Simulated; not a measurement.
# SbSe4Na3, r2SCAN: a self-consistent calculation at fixed positions

Program: an electronic-structure code (development build), plane waves with its own PAW datasets. The cell is a crystal's, with a point defect. It was generated, and needn't be a real material.

## Input

Lengths are in Å, energies in eV and positions fractional. Keys for the starting density, mixing and convergence are left out.

```yaml
crystal:
  lattice:
    - [-3.527153, 3.86654, 3.703944]
    - [3.566877, -3.682047, 3.559174]
    - [3.584246, 3.73914, -3.51945]
  atoms:
    - { symbol: Sb, position: [0.019146, 0.028067, 0.998787] }
    - { symbol: Se, position: [0.405483, 0.371948, 0.393432] }
    - { symbol: Na, position: [0.664888, 0.019044, 0.048357] }
    - { symbol: Se, position: [0.014432, 0.977594, 0.607231] }
    - { symbol: Se, position: [0.991434, 0.662315, 0.008338] }
    - { symbol: Se, position: [0.059492, 0.560836, 0.520144] }
    - { symbol: Na, position: [0.457619, 0.001715, 0.491554] }
    - { symbol: Na, position: [0.4808, 0.481202, 0.985918] }
kpoints:
  mp_grid: { grid: [4, 4, 4], shift: [0.5, 0.5, 0.0] }
magnetization:
  spin_polarized: false
scf:
  occupations: { method: fermi_dirac }
  lower_state_search: "off"
hamiltonian:
  pseudopotentials: { kind: paw }
  xc: r2scan
basis:
  ecutwfc: 500
```

## Result

- Free energy: -32878.5601 eV per cell, -4109.8200 eV per atom (its zero depends on the PAW datasets)
- Energy extrapolated to zero smearing: -32878.5246 eV per cell
- Valence electrons: 106
- k-points at the start of the run: 32
- Spin: not polarised

Electrons near each atom are the smooth valence density's integral over a sphere (radii in Å: Sb 1.40, Se 1.40, Na 1.40). The spheres may overlap, only waves up to 11 Å⁻¹ are summed, and the values aren't ionic charges.

| Atom | Electrons |
|---|---|
| Sb 1 | 13.59 |
| Se 2 | 15.09 |
| Na 3 | 8.48 |
| Se 4 | 15.16 |
| Se 5 | 15.25 |
| Se 6 | 14.86 |
| Na 7 | 8.28 |
| Na 8 | 8.22 |

Long-wave Fourier components of the smooth valence density, as the integral over the cell of the density times exp(-iG·r), in electrons:

| h k l | d, Å | Re | Im |
|---|---|---|---|
| 1 0 0 | 5.382 | 22.4 | -11.3 |
| 0 0 1 | 5.247 | -2.21 | -1.00 |
| 1 -1 0 | 5.168 | 14.2 | -13.7 |
| 0 1 -1 | 5.122 | 13.8 | -0.78 |
| 0 1 0 | 5.120 | 3.52 | 4.82 |
| 1 0 -1 | 5.067 | 8.77 | 1.35 |
| 1 -1 1 | 3.799 | 8.87 | 2.67 |
| 1 1 -1 | 3.628 | 3.13 | -8.65 |
| 1 -1 -1 | 3.575 | 6.61 | 0.46 |
| 1 0 1 | 3.120 | 4.39 | 30.2 |
| 2 -1 0 | 3.075 | -9.46 | -17.5 |
| 1 1 0 | 3.044 | 4.76 | 31.4 |
| 2 0 -1 | 3.007 | -9.21 | -13.0 |
| 0 1 -2 | 3.005 | -11.1 | 27.6 |

This state isn't known to be the ground state.
